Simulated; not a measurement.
# K2MnSe2O6, LDA: a self-consistent calculation at fixed positions

Program: an electronic-structure code (development build), plane waves with its own PAW datasets. The cell is strained, with displaced atoms. It was generated, and needn't be a real material.

## Input

Lengths are in Å, energies in eV and positions fractional. Keys for the starting density, mixing and convergence are left out.

```yaml
crystal:
  lattice:
    - [2.890883, 5.003868, -0.001204]
    - [-2.887402, 5.001858, -0.001235]
    - [-0.001125, -3.336802, 6.405208]
  atoms:
    - { symbol: K, position: [0.175855, 0.188963, 0.572939] }
    - { symbol: K, position: [0.817764, 0.792033, 0.390394] }
    - { symbol: Mn, position: [0.013054, 0.015836, 0.041139] }
    - { symbol: Se, position: [0.613327, 0.611081, 0.8908] }
    - { symbol: Se, position: [0.37339, 0.361917, 0.095033] }
    - { symbol: O, position: [0.746063, 0.224584, 0.741834] }
    - { symbol: O, position: [0.732359, 0.789173, 0.764093] }
    - { symbol: O, position: [0.210623, 0.759395, 0.735641] }
    - { symbol: O, position: [0.238137, 0.716198, 0.220716] }
    - { symbol: O, position: [0.684287, 0.258007, 0.194192] }
    - { symbol: O, position: [0.226448, 0.257932, 0.200831] }
kpoints:
  mp_grid: { grid: [4, 4, 3], shift: [0.0, 0.5, 0.5] }
magnetization:
  spin_polarized: true
scf:
  occupations: { method: gaussian, width: 0.2029 }
hamiltonian:
  pseudopotentials: { kind: paw }
  xc: lda
basis:
  ecutwfc: 420
```

## Result

- Free energy: -20926.5230 eV per cell, -1902.4112 eV per atom (its zero depends on the PAW datasets)
- Energy extrapolated to zero smearing: -20926.5217 eV per cell
- Valence electrons: 101
- k-points at the start of the run: 24
- Spin: collinear
- Total spin moment of the cell: about 5.0 μB

Electrons near each atom are the smooth valence density's integral over a sphere (radii in Å: K 1.40, Mn 1.40, Se 1.40, O 0.95). The spheres may overlap, only waves up to 11 Å⁻¹ are summed, and the values aren't ionic charges. The spin moments are the program's own, from other spheres that don't overlap.

| Atom | Electrons | Spin moment, μB |
|---|---|---|
| K 1 | 7.81 | 0.00 |
| K 2 | 7.83 | 0.00 |
| Mn 3 | 14.07 | 3.92 |
| Se 4 | 14.94 | 0.00 |
| Se 5 | 17.23 | 0.01 |
| O 6 | 5.45 | 0.04 |
| O 7 | 5.40 | 0.03 |
| O 8 | 5.43 | 0.05 |
| O 9 | 5.67 | 0.05 |
| O 10 | 5.96 | 0.03 |
| O 11 | 5.70 | 0.05 |

Long-wave Fourier components of the smooth valence density, as its integral over the cell times exp(-iG·r), in electrons:

| h k l | d, Å | Re | Im |
|---|---|---|---|
| 0 0 1 | 6.404 | 27.5 | -3.05 |
| 1 0 0 | 4.843 | -1.17 | -2.09 |
| 1 1 -1 | 4.842 | 0.34 | -0.21 |
| 0 1 0 | 4.841 | -1.00 | -2.69 |
| 1 0 -1 | 4.439 | 6.99 | 1.60 |
| 0 1 -1 | 4.437 | 7.84 | -3.92 |
| 1 1 0 | 4.436 | 13.4 | 2.67 |
| 1 1 -2 | 3.466 | -17.3 | 1.70 |
| 1 0 1 | 3.465 | -21.3 | -4.43 |
| 0 1 1 | 3.464 | -18.8 | -4.75 |
| 0 0 2 | 3.202 | -5.41 | -11.5 |
| 1 0 -2 | 3.048 | 31.5 | 1.54 |
| 0 1 -2 | 3.048 | 33.1 | 0.41 |
| 1 1 1 | 3.047 | 32.2 | 0.79 |

This state isn't known to be the ground state.
